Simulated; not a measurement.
# DyRb3Be2F8, r2SCAN: a self-consistent calculation at fixed positions

Program: an electronic-structure code (development build), plane waves with its own PAW datasets. The cell is a known structure type with other elements put in, then strained and with its atoms displaced. It was generated, and needn't be a real material.

## Input

Lengths are in Å, energies in eV and positions fractional. Keys for the starting density, mixing and convergence are left out.

```yaml
crystal:
  lattice:
    - [5.930368, -0.000809, 0.035998]
    - [-2.965885, 5.186607, 0.012002]
    - [0.046856, 0.045091, 7.915892]
  atoms:
    - { symbol: Dy, position: [0.010239, 0.986949, 0.008305] }
    - { symbol: Rb, position: [0.984165, 0.99263, 0.491994] }
    - { symbol: Rb, position: [0.324801, 0.668949, 0.127923] }
    - { symbol: Rb, position: [0.668596, 0.332258, 0.831907] }
    - { symbol: Be, position: [0.326428, 0.6815, 0.750503] }
    - { symbol: Be, position: [0.682393, 0.338943, 0.258568] }
    - { symbol: F, position: [0.338375, 0.665401, 0.543104] }
    - { symbol: F, position: [0.666283, 0.325338, 0.45032] }
    - { symbol: F, position: [0.174717, 0.802579, 0.827573] }
    - { symbol: F, position: [0.177609, 0.383803, 0.819135] }
    - { symbol: F, position: [0.592462, 0.783191, 0.827897] }
    - { symbol: F, position: [0.798662, 0.163374, 0.194114] }
    - { symbol: F, position: [0.362379, 0.176328, 0.173459] }
    - { symbol: F, position: [0.804264, 0.629179, 0.19461] }
kpoints:
  mp_grid: { grid: [4, 4, 3], shift: [0.5, 0.5, 0.5] }
magnetization:
  spin_polarized: false
scf:
  occupations: { method: fermi_dirac }
  lower_state_search: standard
hamiltonian:
  pseudopotentials: { kind: paw }
  xc: r2scan
basis:
  ecutwfc: 500
```

## Result

- Free energy: -27131.5040 eV per cell, -1937.9646 eV per atom (its zero depends on the PAW datasets)
- Valence electrons: 107
- Spin: not polarised

Electrons near each atom are the smooth valence density's integral over a sphere (radii in Å: Dy 1.40, Rb 1.40, Be 1.31, F 0.96). The spheres may overlap, only waves up to 11 Å⁻¹ are summed, and the values aren't ionic charges.

| Atom | Electrons |
|---|---|
| Dy 1 | 18.03 |
| Rb 2 | 7.44 |
| Rb 3 | 7.50 |
| Rb 4 | 7.48 |
| Be 5 | 5.32 |
| Be 6 | 4.74 |
| F 7 | 6.73 |
| F 8 | 6.77 |
| F 9 | 6.82 |
| F 10 | 6.77 |
| F 11 | 6.81 |
| F 12 | 6.78 |
| F 13 | 6.76 |
| F 14 | 6.78 |

Long-wave Fourier components of the smooth valence density, as its integral over the cell times exp(-iG·r), in electrons:

| h k l | d, Å | Re | Im |
|---|---|---|---|
| 0 0 1 | 7.915 | 23.5 | -1.07 |
| 0 1 0 | 5.186 | 9.59 | 3.10 |
| 1 -1 0 | 5.149 | 8.77 | -1.17 |
| 1 0 0 | 5.147 | 9.35 | -1.15 |
| 0 1 1 | 4.361 | 3.44 | -1.08 |
| 1 0 1 | 4.347 | 22.7 | -5.70 |
| 1 -1 1 | 4.325 | 2.83 | -4.15 |
| 0 1 -1 | 4.315 | 21.8 | 7.49 |
| 1 -1 -1 | 4.307 | 21.8 | 0.64 |
| 1 0 -1 | 4.284 | 1.72 | -2.87 |
| 0 0 2 | 3.958 | 2.52 | 0.69 |
| 0 1 2 | 3.164 | 17.0 | 0.08 |
| 1 0 2 | 3.162 | 9.22 | -3.94 |
| 1 -1 2 | 3.145 | 16.3 | -2.35 |

This state isn't known to be the ground state.
